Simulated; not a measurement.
# KRh2P2, PBE: a self-consistent calculation at fixed positions

Program: an electronic-structure code (development build), plane waves with its own PAW datasets. The cell is strained, with displaced atoms. It was generated, and needn't be a real material.

## Input

Lengths are in Å, energies in eV and positions fractional. Keys for the starting density, mixing and convergence are left out.

```yaml
crystal:
  lattice:
    - [-0.077816, 4.001065, 0.121061]
    - [3.770916, -0.077816, -0.026919]
    - [1.891551, 1.759242, -6.591465]
  atoms:
    - { symbol: K, position: [0.996945, 0.004582, 0.044362] }
    - { symbol: Rh, position: [0.721919, 0.296103, 0.492827] }
    - { symbol: Rh, position: [0.190604, 0.806722, 0.508658] }
    - { symbol: P, position: [0.415514, 0.32441, 0.293559] }
    - { symbol: P, position: [0.589165, 0.617039, 0.72357] }
kpoints:
  mp_grid: { grid: [5, 5, 3], shift: [0.5, 0.5, 0.5] }
magnetization:
  spin_polarized: false
scf:
  occupations: { method: gaussian, width: 0.0464 }
hamiltonian:
  pseudopotentials: { kind: paw }
  xc: pbe
basis:
  ecutwfc: 420
```

## Result

- Free energy: -15856.8828 eV per cell, -3171.3766 eV per atom (its zero depends on the PAW datasets)
- Energy extrapolated to zero smearing: -15856.8818 eV per cell
- Valence electrons: 53
- k-points at the start of the run: 38
- Spin: not polarised

Electrons near each atom are the smooth valence density's integral over a sphere (radii in Å: K 1.40, Rh 1.40, P 1.39). The spheres may overlap, only waves up to 11 Å⁻¹ are summed, and the values aren't ionic charges.

| Atom | Electrons |
|---|---|
| K 1 | 7.88 |
| Rh 2 | 16.70 |
| Rh 3 | 16.53 |
| P 4 | 5.30 |
| P 5 | 4.65 |

Long-wave Fourier components of the smooth valence density, as its integral over the cell times exp(-iG·r), in electrons:

| h k l | d, Å | Re | Im |
|---|---|---|---|
| 0 0 1 | 6.629 | -25.0 | -1.89 |
| 1 0 0 | 3.889 | 3.86 | 0.82 |
| 1 0 1 | 3.761 | 3.00 | -1.75 |
| 0 1 1 | 3.636 | 0.45 | -1.51 |
| 0 1 0 | 3.613 | 3.68 | -0.97 |
| 0 0 2 | 3.314 | 23.6 | -2.62 |
| 1 0 -1 | 3.056 | 4.32 | 0.73 |
| 0 1 2 | 2.885 | 9.40 | -3.38 |
| 1 0 2 | 2.878 | 7.16 | -2.87 |
| 0 1 -1 | 2.850 | 7.60 | 1.74 |
| 1 -1 0 | 2.796 | -8.96 | -11.7 |
| 1 1 1 | 2.688 | -12.4 | 0.03 |
| 1 -1 -1 | 2.625 | 19.9 | 11.9 |
| 1 -1 1 | 2.530 | 17.9 | 9.58 |

This state isn't known to be the ground state.
